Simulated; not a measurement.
# Lu8Au4, PBE: a self-consistent calculation at fixed positions

Program: an electronic-structure code (development build), plane waves with its own PAW datasets. The cell is a known structure type with other elements put in, then strained and with its atoms displaced. It was generated, and needn't be a real material.

## Input

Lengths are in Å, energies in eV and positions fractional. Keys for the starting density, mixing and convergence are left out.

```yaml
crystal:
  lattice:
    - [7.060055, 0.003203, -0.022148]
    - [0.002231, 4.891073, -0.022661]
    - [-0.027896, -0.040986, 8.851823]
  atoms:
    - { symbol: Lu, position: [0.532998, 0.232041, 0.838449] }
    - { symbol: Lu, position: [0.004921, 0.711051, 0.342536] }
    - { symbol: Lu, position: [0.908559, 0.284418, 0.727136] }
    - { symbol: Lu, position: [0.482575, 0.728529, 0.174351] }
    - { symbol: Lu, position: [0.867206, 0.154203, 0.055893] }
    - { symbol: Lu, position: [0.673928, 0.750037, 0.571877] }
    - { symbol: Lu, position: [0.333194, 0.207318, 0.440012] }
    - { symbol: Lu, position: [0.172383, 0.718824, 0.950435] }
    - { symbol: Au, position: [0.245297, 0.181277, 0.06195] }
    - { symbol: Au, position: [0.223702, 0.708973, 0.588959] }
    - { symbol: Au, position: [0.773929, 0.226692, 0.398223] }
    - { symbol: Au, position: [0.739158, 0.759512, 0.855471] }
kpoints:
  mp_grid: { grid: [3, 4, 2], shift: [0.5, 0.0, 0.0] }
magnetization:
  spin_polarized: false
scf:
  occupations: { method: fermi_dirac }
  lower_state_search: "off"
hamiltonian:
  pseudopotentials: { kind: paw }
  xc: pbe
basis:
  ecutwfc: 420
```

## Result

- Free energy: -170460.1061 eV per cell, -14205.0088 eV per atom (its zero depends on the PAW datasets)
- Energy extrapolated to zero smearing: -170459.9408 eV per cell
- Valence electrons: 276
- k-points at the start of the run: 14
- Spin: not polarised

Electrons near each atom are the smooth valence density's integral over a sphere (radii in Å: Lu 1.40, Au 1.40). The spheres may overlap, only waves up to 11 Å⁻¹ are summed, and the values aren't ionic charges.

| Atom | Electrons |
|---|---|
| Lu 1 | 22.99 |
| Lu 2 | 22.88 |
| Lu 3 | 22.95 |
| Lu 4 | 22.76 |
| Lu 5 | 23.03 |
| Lu 6 | 23.02 |
| Lu 7 | 22.77 |
| Lu 8 | 23.05 |
| Au 9 | 18.10 |
| Au 10 | 17.89 |
| Au 11 | 17.89 |
| Au 12 | 18.14 |

Long-wave Fourier components of the smooth valence density, as its integral over the cell times exp(-iG·r), in electrons:

| h k l | d, Å | Re | Im |
|---|---|---|---|
| 0 0 1 | 8.851 | 6.43 | 9.61 |
| 1 0 0 | 7.060 | 5.90 | 11.3 |
| 1 0 -1 | 5.536 | 25.6 | -5.15 |
| 1 0 1 | 5.503 | -20.7 | -9.87 |
| 0 1 0 | 4.891 | 9.19 | 4.90 |
| 0 0 2 | 4.426 | 29.2 | 16.3 |
| 0 1 -1 | 4.298 | 3.22 | -2.14 |
| 0 1 1 | 4.264 | 23.1 | -18.0 |
| 1 1 0 | 4.022 | 8.03 | 6.37 |
| 1 -1 0 | 4.019 | -17.9 | 6.23 |
| 1 0 -2 | 3.760 | 9.64 | -37.9 |
| 1 0 2 | 3.739 | -3.18 | -22.3 |
| 1 1 -1 | 3.677 | 30.7 | -1.21 |
| 1 -1 1 | 3.665 | -4.03 | 6.32 |

This state isn't known to be the ground state.
